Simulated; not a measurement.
# Ca4Eu2, PBE: a self-consistent calculation at fixed positions

Program: an electronic-structure code (development build), plane waves with its own PAW datasets. The cell is a known structure type with other elements put in, at an estimated volume. It was generated, and needn't be a real material.

## Input

Lengths are in Å, energies in eV and positions fractional. Keys for the starting density, mixing and convergence are left out.

```yaml
crystal:
  lattice:
    - [4.38656108, 0.0, 0.0]
    - [0.0, 4.38656108, 0.0]
    - [0.0, 0.0, 9.07975108]
  atoms:
    - { symbol: Ca, position: [0.0, 0.0, 0.0] }
    - { symbol: Ca, position: [0.5, 0.5, 0.0] }
    - { symbol: Ca, position: [0.5, 0.0, 0.63] }
    - { symbol: Ca, position: [0.0, 0.5, 0.37] }
    - { symbol: Eu, position: [0.5, 0.0, 0.28], spin: 7.0 }
    - { symbol: Eu, position: [0.0, 0.5, 0.72], spin: -7.0 }
kpoints:
  mp_grid: { grid: [4, 4, 2], shift: [0.0, 0.0, 0.0] }
magnetization:
  spin_polarized: true
scf:
  occupations: { method: gaussian, width: 0.0132 }
hamiltonian:
  pseudopotentials: { kind: paw }
  xc: pbe
basis:
  ecutwfc: 420
```

## Result

- Free energy: -24796.8931 eV per cell, -4132.8155 eV per atom (its zero depends on the PAW datasets)
- Energy extrapolated to zero smearing: -24796.8931 eV per cell
- Valence electrons: 74
- k-points at the start of the run: 12
- Spin: collinear
- Total spin moment of the cell: about 0.0 μB

Electrons near each atom are the smooth valence density's integral over a sphere (radii in Å: Ca 1.40, Eu 1.40). The spheres may overlap, only waves up to 11 Å⁻¹ are summed, and the values aren't ionic charges. The spin moments are the program's own, from other spheres that don't overlap.

| Atom | Electrons | Spin moment, μB |
|---|---|---|
| Ca 1 | 8.61 | 0.00 |
| Ca 2 | 8.61 | 0.00 |
| Ca 3 | 8.55 | -0.07 |
| Ca 4 | 8.55 | 0.07 |
| Eu 5 | 14.97 | 6.96 |
| Eu 6 | 14.97 | -6.96 |

Long-wave Fourier components of the smooth valence density, as its integral over the cell times exp(-iG·r), in electrons:

| h k l | d, Å | Re | Im |
|---|---|---|---|
| 0 0 1 | 9.080 | -0.12 | 0.00 |
| 0 0 2 | 4.540 | -10.0 | 0.00 |
| 0 1 1 | 3.950 | 0.00 | -13.3 |
| 0 1 -1 | 3.950 | 0.00 | 13.3 |
| 1 0 1 | 3.950 | 0.00 | 13.3 |
| 1 0 -1 | 3.950 | 0.00 | -13.3 |
| 0 1 2 | 3.155 | 0.00 | -4.08 |
| 0 1 -2 | 3.155 | 0.00 | 4.08 |
| 1 0 2 | 3.155 | 0.00 | 4.08 |
| 1 0 -2 | 3.155 | 0.00 | -4.08 |
| 1 1 0 | 3.102 | -19.8 | 0.00 |
| 1 -1 0 | 3.102 | -19.8 | 0.00 |
| 0 0 3 | 3.027 | 30.1 | 0.00 |
| 1 1 1 | 2.935 | 21.8 | 0.00 |

This state isn't known to be the ground state.
